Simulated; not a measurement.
# ScRe, a composed functional: a self-consistent calculation at fixed positions

Program: an electronic-structure code (development build), plane waves with its own PAW datasets. The cell is a known structure type with other elements put in, at an estimated volume. It was generated, and needn't be a real material.

## Input

Lengths are in Å, energies in eV and positions fractional. Keys for the starting density, mixing and convergence are left out.

```yaml
crystal:
  lattice:
    - [0.0, 2.60979869, 2.60979869]
    - [2.60979869, 0.0, 2.60979869]
    - [2.60979869, 2.60979869, 0.0]
  atoms:
    - { symbol: Sc, position: [0.0, 0.0, 0.0] }
    - { symbol: Re, position: [0.5, 0.5, 0.5] }
kpoints:
  mp_grid: { grid: [6, 6, 6], shift: [0.0, 0.0, 0.0] }
magnetization:
  spin_polarized: false
scf:
  occupations: { method: fermi_dirac }
  lower_state_search: "off"
hamiltonian:
  pseudopotentials: { kind: paw }
  xc: { exchange: r2scan, correlation: pbe }
basis:
  ecutwfc: 500
```

## Result

- Free energy: -13016.4855 eV per cell, -6508.2428 eV per atom (its zero depends on the PAW datasets)
- Energy extrapolated to zero smearing: -13016.4637 eV per cell
- Valence electrons: 26
- k-points at the start of the run: 16
- Spin: not polarised

Electrons near each atom are the smooth valence density's integral over a sphere (radii in Å: Sc 1.40, Re 1.40). The spheres may overlap, only waves up to 11 Å⁻¹ are summed, and the values aren't ionic charges.

| Atom | Electrons |
|---|---|
| Sc 1 | 10.17 |
| Re 2 | 13.76 |

Long-wave Fourier components of the smooth valence density, as its integral over the cell times exp(-iG·r), in electrons:

| h k l | d, Å | Re | Im |
|---|---|---|---|
| 0 0 1 | 3.014 | -1.91 | 0.00 |
| 0 1 0 | 3.014 | -1.91 | 0.00 |
| 1 0 0 | 3.014 | -1.91 | 0.00 |
| 1 1 1 | 3.014 | -1.91 | 0.00 |
| 0 1 1 | 2.610 | 12.6 | 0.00 |
| 1 0 1 | 2.610 | 12.6 | 0.00 |
| 1 1 0 | 2.610 | 12.6 | 0.00 |
| 0 1 -1 | 1.845 | 7.51 | 0.00 |
| 1 0 -1 | 1.845 | 7.51 | 0.00 |
| 1 1 2 | 1.845 | 7.51 | 0.00 |
| 1 2 1 | 1.845 | 7.51 | 0.00 |
| 1 -1 0 | 1.845 | 7.51 | 0.00 |
| 2 1 1 | 1.845 | 7.51 | 0.00 |
| 0 0 2 | 1.507 | 4.57 | 0.00 |

This state isn't known to be the ground state.
